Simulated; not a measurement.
# Ga2O4Cu2, r2SCAN: a self-consistent calculation at fixed positions

Program: an electronic-structure code (development build), plane waves with its own PAW datasets. The cell is strained, with displaced atoms. It was generated, and needn't be a real material.

## Input

Lengths are in Å, energies in eV and positions fractional. Keys for the starting density, mixing and convergence are left out.

```yaml
crystal:
  lattice:
    - [0.769829, -2.969521, 0.094009]
    - [0.737086, 0.362184, -5.351966]
    - [5.363616, 1.34027, 2.688763]
  atoms:
    - { symbol: Ga, position: [0.944119, 0.479347, 0.500922] }
    - { symbol: Ga, position: [0.521671, 0.004305, 0.498147] }
    - { symbol: O, position: [0.016712, 0.141796, 0.324245] }
    - { symbol: O, position: [0.462563, 0.577014, 0.335879] }
    - { symbol: O, position: [0.01736, 0.881942, 0.689242] }
    - { symbol: O, position: [0.496024, 0.390412, 0.686815] }
    - { symbol: Cu, position: [0.035564, 0.966461, 0.994967] }
    - { symbol: Cu, position: [0.527696, 0.449196, 0.980619] }
kpoints:
  mp_grid: { grid: [6, 4, 3], shift: [0.5, 0.0, 0.0] }
magnetization:
  spin_polarized: false
scf:
  occupations: { method: fermi_dirac }
  lower_state_search: "off"
hamiltonian:
  pseudopotentials: { kind: paw }
  xc: r2scan
basis:
  ecutwfc: 500
```

## Result

- Free energy: -23117.1735 eV per cell, -2889.6467 eV per atom (its zero depends on the PAW datasets)
- Energy extrapolated to zero smearing: -23117.1714 eV per cell
- Valence electrons: 88
- k-points at the start of the run: 36
- Spin: not polarised

Electrons near each atom are the smooth valence density's integral over a sphere (radii in Å: Ga 1.40, O 0.95, Cu 1.40). The spheres may overlap, only waves up to 11 Å⁻¹ are summed, and the values aren't ionic charges.

| Atom | Electrons |
|---|---|
| Ga 1 | 12.92 |
| Ga 2 | 12.09 |
| O 3 | 5.75 |
| O 4 | 5.70 |
| O 5 | 5.72 |
| O 6 | 5.82 |
| Cu 7 | 18.82 |
| Cu 8 | 18.87 |

Long-wave Fourier components of the smooth valence density, as the integral over the cell of the density times exp(-iG·r), in electrons:

| h k l | d, Å | Re | Im |
|---|---|---|---|
| 0 0 1 | 5.867 | 2.37 | 3.19 |
| 0 1 0 | 5.159 | -1.07 | -5.00 |
| 0 1 -1 | 4.617 | 2.86 | 1.15 |
| 0 1 1 | 3.403 | 0.30 | -0.18 |
| 1 0 0 | 3.063 | -0.55 | 1.50 |
| 0 1 -2 | 2.957 | -0.85 | 1.29 |
| 0 0 2 | 2.933 | 35.2 | 5.77 |
| 1 0 1 | 2.719 | -0.23 | -5.21 |
| 1 0 -1 | 2.712 | 1.59 | -2.53 |
| 1 -1 0 | 2.703 | 20.1 | -13.3 |
| 0 2 -1 | 2.673 | 21.0 | 11.0 |
| 1 -1 1 | 2.618 | 46.5 | -9.57 |
| 0 2 0 | 2.579 | 41.9 | 15.9 |
| 1 1 0 | 2.570 | 23.6 | -0.07 |

This state isn't known to be the ground state.
